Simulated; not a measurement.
# P2Si2, PBE: a self-consistent calculation at fixed positions

Program: an electronic-structure code (development build), plane waves with its own PAW datasets. The cell is disordered. It was generated, and needn't be a real material.

## Input

Lengths are in Å, energies in eV and positions fractional. Keys for the starting density, mixing and convergence are left out.

```yaml
crystal:
  lattice:
    - [4.143517, 0.711781, 0.438072]
    - [-0.019842, 4.031548, -0.016405]
    - [0.69088, -0.799899, 4.471586]
  atoms:
    - { symbol: P, position: [0.751023, 0.311472, 0.03258] }
    - { symbol: P, position: [0.268061, 0.306794, 0.50946] }
    - { symbol: Si, position: [0.420297, 0.835618, 0.852475] }
    - { symbol: Si, position: [0.909358, 0.845078, 0.363477] }
kpoints:
  mp_grid: { grid: [5, 5, 4], shift: [0.0, 0.5, 0.0] }
magnetization:
  spin_polarized: false
scf:
  occupations: { method: fermi_dirac }
  lower_state_search: "off"
hamiltonian:
  pseudopotentials: { kind: paw }
  xc: pbe
basis:
  ecutwfc: 420
```

## Result

- Free energy: -2780.9497 eV per cell, -695.2374 eV per atom (its zero depends on the PAW datasets)
- Energy extrapolated to zero smearing: -2780.9243 eV per cell
- Valence electrons: 18
- k-points at the start of the run: 51
- Spin: not polarised

Electrons near each atom are the smooth valence density's integral over a sphere (radii in Å: P 1.39, Si 1.40). The spheres may overlap, only waves up to 11 Å⁻¹ are summed, and the values aren't ionic charges.

| Atom | Electrons |
|---|---|
| P 1 | 4.26 |
| P 2 | 4.25 |
| Si 3 | 2.97 |
| Si 4 | 2.99 |

Long-wave Fourier components of the smooth valence density, as its integral over the cell times exp(-iG·r), in electrons:

| h k l | d, Å | Re | Im |
|---|---|---|---|
| 0 0 1 | 4.371 | -0.17 | -0.34 |
| 1 0 0 | 4.032 | -0.36 | 0.13 |
| 0 1 0 | 3.878 | -0.03 | -1.97 |
| 1 0 1 | 3.433 | 0.43 | 1.54 |
| 0 1 -1 | 3.287 | 0.24 | -0.08 |
| 1 1 0 | 3.146 | 0.05 | 0.14 |
| 1 0 -1 | 2.646 | -1.29 | 2.88 |
| 0 1 1 | 2.625 | -0.26 | 0.07 |
| 1 1 1 | 2.576 | 2.71 | -1.90 |
| 1 -1 1 | 2.565 | -3.14 | -0.83 |
| 1 -1 0 | 2.540 | 0.08 | -0.07 |
| 1 1 -1 | 2.531 | 1.32 | -1.17 |
| 0 0 2 | 2.185 | 1.02 | 0.01 |
| 1 0 2 | 2.167 | 0.10 | -0.02 |

This state isn't known to be the ground state.
